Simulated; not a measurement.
# Ba2F2Cu2Sb2, r2SCAN +U: a self-consistent calculation at fixed positions

Program: an electronic-structure code (development build), plane waves with its own PAW datasets. The cell is a known structure type with other elements put in, at an estimated volume. It was generated, and needn't be a real material.

## Input

Lengths are in Å, energies in eV and positions fractional. Keys for the starting density, mixing and convergence are left out.

```yaml
crystal:
  lattice:
    - [4.471653, 0.0, 0.0]
    - [0.0, 4.471653, 0.0]
    - [0.0, 0.0, 9.852286]
  atoms:
    - { symbol: Ba, position: [0.75, 0.75, 0.35079] }
    - { symbol: Ba, position: [0.25, 0.25, 0.64921] }
    - { symbol: F, position: [0.25, 0.75, 0.5] }
    - { symbol: F, position: [0.75, 0.25, 0.5] }
    - { symbol: Cu, position: [0.25, 0.75, 0.0] }
    - { symbol: Cu, position: [0.75, 0.25, 0.0] }
    - { symbol: Sb, position: [0.25, 0.25, 0.16604] }
    - { symbol: Sb, position: [0.75, 0.75, 0.83396] }
kpoints:
  mp_grid: { grid: [4, 4, 2], shift: [0.0, 0.0, 0.5] }
magnetization:
  spin_polarized: true
scf:
  occupations: { method: fermi_dirac }
hamiltonian:
  pseudopotentials: { kind: paw }
  xc: r2scan
  hubbard:
    projectors: all-electron-ortho-atomic
    sites:
      - { species: Cu, l: d, u_eff: 1.46 }
      - { species: F, l: p, u_eff: 0.0 }
    v: [{ species: [Cu, F], l: [d, p], v: 0.98, r_cut: 5.911 }]
basis:
  ecutwfc: 500
```

## Result

- Free energy: -39817.6183 eV per cell, -4977.2023 eV per atom (its zero depends on the PAW datasets)
- Energy extrapolated to zero smearing: -39817.5536 eV per cell
- Valence electrons: 102
- k-points at the start of the run: 6
- Spin: collinear, with every site's spin moment under 0.01 μB

Electrons near each atom are the smooth valence density's integral over a sphere (radii in Å: Ba 1.40, F 0.96, Cu 1.40, Sb 1.40). The spheres may overlap, only waves up to 11 Å⁻¹ are summed, and the values aren't ionic charges.

| Atom | Electrons |
|---|---|
| Ba 1 | 7.34 |
| Ba 2 | 7.34 |
| F 3 | 6.73 |
| F 4 | 6.73 |
| Cu 5 | 18.30 |
| Cu 6 | 18.30 |
| Sb 7 | 13.09 |
| Sb 8 | 13.09 |

Long-wave Fourier components of the smooth valence density, as its integral over the cell times exp(-iG·r), in electrons:

| h k l | d, Å | Re | Im |
|---|---|---|---|
| 0 0 1 | 9.852 | 27.0 | 0.00 |
| 0 0 2 | 4.926 | 31.4 | 0.00 |
| 0 1 1 | 4.072 | -10.5 | 0.00 |
| 0 1 -1 | 4.072 | 10.5 | 0.00 |
| 1 0 1 | 4.072 | -10.5 | 0.00 |
| 1 0 -1 | 4.072 | 10.5 | 0.00 |
| 0 1 2 | 3.311 | -24.3 | 0.00 |
| 0 1 -2 | 3.311 | 24.3 | 0.00 |
| 1 0 2 | 3.311 | -24.3 | 0.00 |
| 1 0 -2 | 3.311 | 24.3 | 0.00 |
| 0 0 3 | 3.284 | 7.13 | 0.00 |
| 1 1 0 | 3.162 | 15.2 | 0.00 |
| 1 -1 0 | 3.162 | -15.2 | 0.00 |
| 1 1 1 | 3.011 | 13.2 | 0.00 |

This state isn't known to be the ground state.
